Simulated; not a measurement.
# MnS, HSE06: a self-consistent calculation at fixed positions

Program: an electronic-structure code (development build), plane waves with its own PAW datasets. The cell is strained, with displaced atoms. It was generated, and needn't be a real material.

## Input

Lengths are in Å, energies in eV and positions fractional. Keys for the starting density, mixing and convergence are left out.

```yaml
crystal:
  lattice:
    - [0.009089, 2.80956, 2.79171]
    - [2.787586, 0.022591, 2.778208]
    - [2.79404, 2.802512, 0.016137]
  atoms:
    - { symbol: Mn, position: [0.001386, 0.988933, 0.996773], spin: 4.5 }
    - { symbol: S, position: [0.239663, 0.264528, 0.24122], spin: 0.0 }
kpoints:
  mp_grid: { grid: [6, 6, 6], shift: [0, 0, 0] }
magnetization:
  spin_polarized: true
scf:
  occupations: { method: fermi_dirac, width: 0.0352 }
hamiltonian:
  pseudopotentials: { kind: paw }
  xc: hse06
basis:
  ecutwfc: 420
```

## Result

- Free energy: -4802.7945 eV per cell, -2401.3972 eV per atom (its zero depends on the PAW datasets)
- Energy extrapolated to zero smearing: -4802.7945 eV per cell
- Valence electrons: 21
- k-points at the start of the run: 112
- Spin: collinear
- Total spin moment of the cell: about 5.0 μB

Electrons near each atom are the smooth valence density's integral over a sphere (radii in Å: Mn 1.40, S 1.32). The spheres may overlap, only waves up to 11 Å⁻¹ are summed, and the values aren't ionic charges. The spin moments are the program's own, from other spheres that don't overlap.

| Atom | Electrons | Spin moment, μB |
|---|---|---|
| Mn 1 | 14.08 | 4.28 |
| S 2 | 5.55 | 0.07 |

Long-wave Fourier components of the smooth valence density, as its integral over the cell times exp(-iG·r), in electrons:

| h k l | d, Å | Re | Im |
|---|---|---|---|
| 1 1 1 | 3.235 | 10.6 | 3.93 |
| 1 0 0 | 3.221 | 10.9 | -3.13 |
| 0 0 1 | 3.210 | 10.8 | -2.81 |
| 0 1 0 | 3.201 | 10.4 | -2.26 |
| 1 0 1 | 2.795 | 7.57 | -0.17 |
| 0 1 1 | 2.786 | 7.51 | 0.98 |
| 1 1 0 | 2.777 | 7.53 | 0.67 |
| 2 1 1 | 1.980 | 8.25 | 0.61 |
| 1 1 2 | 1.979 | 8.21 | 0.82 |
| 1 2 1 | 1.968 | 8.09 | 1.08 |
| 1 -1 0 | 1.968 | 8.14 | -0.47 |
| 1 0 -1 | 1.966 | 8.18 | -0.21 |
| 0 1 -1 | 1.959 | 8.11 | 0.27 |
| 2 1 2 | 1.691 | 6.27 | 0.39 |

This state isn't known to be the ground state.
